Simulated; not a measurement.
# Ho2Fe2O4H4, RPBE: a self-consistent calculation at fixed positions

Program: an electronic-structure code (development build), plane waves with its own PAW datasets. The cell is a crystal's, with a point defect. It was generated, and needn't be a real material.

## Input

Lengths are in Å, energies in eV and positions fractional. Keys for the starting density, mixing and convergence are left out.

```yaml
crystal:
  lattice:
    - [5.854225, -0.024792, -0.20805]
    - [-0.014593, 3.571347, 0.043317]
    - [-2.146696, 0.082949, 6.0078]
  atoms:
    - { symbol: Ho, position: [0.274828, 0.243938, 0.128648] }
    - { symbol: Ho, position: [0.713787, 0.745834, 0.889787] }
    - { symbol: Fe, position: [0.22322, 0.743228, 0.41524] }
    - { symbol: Fe, position: [0.75233, 0.293464, 0.540397] }
    - { symbol: O, position: [0.119563, 0.774537, 0.924945] }
    - { symbol: O, position: [0.898819, 0.256218, 0.090422] }
    - { symbol: H, position: [0.129135, 0.747027, 0.761981] }
    - { symbol: O, position: [0.906788, 0.274439, 0.23375] }
    - { symbol: O, position: [0.554269, 0.695197, 0.167549] }
    - { symbol: H, position: [0.45742, 0.246059, 0.827198] }
    - { symbol: H, position: [0.683322, 0.748526, 0.304122] }
    - { symbol: H, position: [0.338872, 0.243902, 0.675902] }
kpoints:
  mp_grid: { grid: [4, 5, 3], shift: [0.0, 0.0, 0.0] }
magnetization:
  spin_polarized: false
scf:
  occupations: { method: fermi_dirac }
  lower_state_search: "off"
hamiltonian:
  pseudopotentials: { kind: paw }
  xc: rpbe
basis:
  ecutwfc: 420
```

## Result

- Free energy: -33947.6305 eV per cell, -2828.9692 eV per atom (its zero depends on the PAW datasets)
- Energy extrapolated to zero smearing: -33946.9207 eV per cell
- Valence electrons: 102
- k-points at the start of the run: 31
- Spin: not polarised

Electrons near each atom are the smooth valence density's integral over a sphere (radii in Å: Ho 1.40, Fe 1.40, O 0.95, H 0.66). The spheres may overlap, only waves up to 11 Å⁻¹ are summed, and the values aren't ionic charges.

| Atom | Electrons |
|---|---|
| Ho 1 | 19.44 |
| Ho 2 | 19.27 |
| Fe 3 | 15.32 |
| Fe 4 | 15.14 |
| O 5 | 5.86 |
| O 6 | 7.64 |
| H 7 | 0.84 |
| O 8 | 7.49 |
| O 9 | 5.93 |
| H 10 | 0.73 |
| H 11 | 1.16 |
| H 12 | 0.61 |

Long-wave Fourier components of the smooth valence density, as its integral over the cell times exp(-iG·r), in electrons:

| h k l | d, Å | Re | Im |
|---|---|---|---|
| 0 0 1 | 5.926 | 12.8 | -14.3 |
| 1 0 0 | 5.443 | 2.22 | 3.33 |
| 1 0 -1 | 5.044 | 22.1 | 2.29 |
| 0 1 0 | 3.570 | -5.49 | 0.47 |
| 1 0 1 | 3.427 | -22.3 | -1.98 |
| 1 0 -2 | 3.134 | 8.49 | 1.35 |
| 0 1 1 | 3.092 | -10.7 | 5.08 |
| 0 1 -1 | 3.026 | 16.8 | 2.46 |
| 1 1 0 | 2.987 | 2.36 | -10.7 |
| 1 -1 0 | 2.984 | -0.17 | 0.77 |
| 0 0 2 | 2.963 | 13.7 | -0.12 |
| 1 -1 -1 | 2.942 | 28.3 | 3.40 |
| 2 0 -1 | 2.915 | -3.99 | 0.11 |
| 1 1 -1 | 2.887 | -26.3 | -0.54 |

This state isn't known to be the ground state.
